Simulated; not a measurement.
# I8O2, r2SCAN: a self-consistent calculation at fixed positions

Program: an electronic-structure code (development build), plane waves with its own PAW datasets. The cell is a crystal's, with a point defect. It was generated, and needn't be a real material.

## Input

Lengths are in Å, energies in eV and positions fractional. Keys for the starting density, mixing and convergence are left out.

```yaml
crystal:
  lattice:
    - [-4.812932, 6.146061, 0.021258]
    - [4.770589, -0.011469, 6.190803]
    - [4.778754, 6.119462, -0.017634]
  atoms:
    - { symbol: I, position: [0.503683, 0.984841, 0.500209] }
    - { symbol: I, position: [0.495827, 0.009471, 0.99917] }
    - { symbol: I, position: [0.992961, 0.494388, 0.49879] }
    - { symbol: I, position: [0.494991, 0.49429, 0.499612] }
    - { symbol: O, position: [0.316091, 0.64437, 0.944499] }
    - { symbol: I, position: [0.930329, 0.846086, 0.314234] }
    - { symbol: I, position: [0.681142, 0.347584, 0.074874] }
    - { symbol: I, position: [0.061384, 0.131848, 0.66197] }
    - { symbol: I, position: [0.649343, 0.272427, 0.623861] }
    - { symbol: O, position: [0.390848, 0.757759, 0.374543] }
kpoints:
  mp_grid: { grid: [3, 3, 3], shift: [0.0, 0.5, 0.0] }
magnetization:
  spin_polarized: false
scf:
  occupations: { method: fermi_dirac, width: 0.0821 }
  lower_state_search: "off"
hamiltonian:
  pseudopotentials: { kind: paw }
  xc: r2scan
basis:
  ecutwfc: 500
```

## Result

- Free energy: -61341.8282 eV per cell, -6134.1828 eV per atom (its zero depends on the PAW datasets)
- Energy extrapolated to zero smearing: -61341.7003 eV per cell
- Valence electrons: 148
- k-points at the start of the run: 14
- Spin: not polarised

Electrons near each atom are the smooth valence density's integral over a sphere (radii in Å: I 1.40, O 0.95). The spheres may overlap, only waves up to 11 Å⁻¹ are summed, and the values aren't ionic charges.

| Atom | Electrons |
|---|---|
| I 1 | 14.98 |
| I 2 | 15.07 |
| I 3 | 15.33 |
| I 4 | 15.13 |
| O 5 | 5.23 |
| I 6 | 15.08 |
| I 7 | 15.07 |
| I 8 | 15.07 |
| I 9 | 15.71 |
| O 10 | 5.44 |

Long-wave Fourier components of the smooth valence density, as its integral over the cell times exp(-iG·r), in electrons:

| h k l | d, Å | Re | Im |
|---|---|---|---|
| 1 0 0 | 6.487 | -23.9 | 17.4 |
| 0 0 1 | 6.460 | -38.9 | 0.50 |
| 1 -1 0 | 6.448 | -27.4 | -14.7 |
| 0 1 1 | 6.425 | 38.8 | 1.62 |
| 0 1 0 | 6.210 | 4.48 | -15.5 |
| 1 0 1 | 6.133 | -3.27 | -1.09 |
| 1 -1 -1 | 4.796 | -1.40 | -2.55 |
| 1 1 1 | 4.365 | 16.3 | 4.36 |
| 1 -1 1 | 4.362 | -18.3 | -6.87 |
| 1 0 -1 | 3.811 | -14.9 | 1.60 |
| 2 -1 0 | 3.788 | 56.9 | -5.13 |
| 1 -2 -1 | 3.781 | 16.2 | -5.45 |
| 0 1 2 | 3.768 | -56.7 | -3.14 |
| 1 1 0 | 3.643 | 12.4 | 0.66 |

This state isn't known to be the ground state.
